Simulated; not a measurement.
# Mo2Pb4, a composed functional: a self-consistent calculation at fixed positions

Program: an electronic-structure code (development build), plane waves with its own PAW datasets. The cell is a known structure type with other elements put in, at an estimated volume. It was generated, and needn't be a real material.

## Input

Lengths are in Å, energies in eV and positions fractional. Keys for the starting density, mixing and convergence are left out.

```yaml
crystal:
  lattice:
    - [-3.172424, 3.172424, 2.713781]
    - [3.172424, -3.172424, 2.713781]
    - [3.172424, 3.172424, -2.713781]
  atoms:
    - { symbol: Mo, position: [0.25, 0.25, 0.0] }
    - { symbol: Mo, position: [0.75, 0.75, 0.0] }
    - { symbol: Pb, position: [0.6529, 0.1529, 0.8058] }
    - { symbol: Pb, position: [0.1529, 0.3471, 0.5] }
    - { symbol: Pb, position: [0.3471, 0.8471, 0.1942] }
    - { symbol: Pb, position: [0.8471, 0.6529, 0.5] }
kpoints:
  mp_grid: { grid: [3, 3, 2], shift: [0, 0, 0] }
magnetization:
  spin_polarized: false
scf:
  occupations: { method: methfessel_paxton, width: 0.0127 }
hamiltonian:
  pseudopotentials: { kind: paw }
  xc: { preset: r2scan0, exx: 0.345 }
basis:
  ecutwfc: 500
```

## Result

The hybrid ran on the mesh above. Its free energy and density were then corrected to a 5×5×4 mesh, by adding the change that an r2SCAN run showed between the two meshes.

- Free energy: -57596.8461 eV per cell, -9599.4744 eV per atom (its zero depends on the PAW datasets)
- Valence electrons: 84
- k-points at the start of the run: 8
- Spin: not polarised

Electrons near each atom are the smooth valence density's integral over a sphere (radii in Å: Mo 1.40, Pb 1.40). The spheres may overlap, only waves up to 11 Å⁻¹ are summed, and the values aren't ionic charges.

| Atom | Electrons |
|---|---|
| Mo 1 | 13.03 |
| Mo 2 | 13.03 |
| Pb 3 | 12.45 |
| Pb 4 | 12.45 |
| Pb 5 | 12.45 |
| Pb 6 | 12.45 |

Long-wave Fourier components of the smooth valence density, as its integral over the cell times exp(-iG·r), in electrons:

| h k l | d, Å | Re | Im |
|---|---|---|---|
| 0 0 1 | 4.487 | 7.60 | 0.00 |
| 1 -1 0 | 4.487 | 7.63 | 0.00 |
| 1 -1 1 | 3.172 | 5.51 | 0.00 |
| 1 -1 -1 | 3.172 | 5.51 | 0.00 |
| 1 1 -1 | 2.714 | 13.2 | 0.00 |
| 0 1 1 | 2.515 | 18.7 | 0.00 |
| 0 1 -2 | 2.515 | -18.8 | 0.00 |
| 1 0 1 | 2.515 | -18.7 | 0.00 |
| 1 0 -2 | 2.515 | 18.8 | 0.00 |
| 1 -2 0 | 2.515 | -18.8 | 0.00 |
| 1 -2 1 | 2.515 | 18.7 | 0.00 |
| 2 -1 0 | 2.515 | 18.8 | 0.00 |
| 2 -1 -1 | 2.515 | -18.7 | 0.00 |
| 0 2 -1 | 2.322 | -18.4 | 0.00 |

This state isn't known to be the ground state.
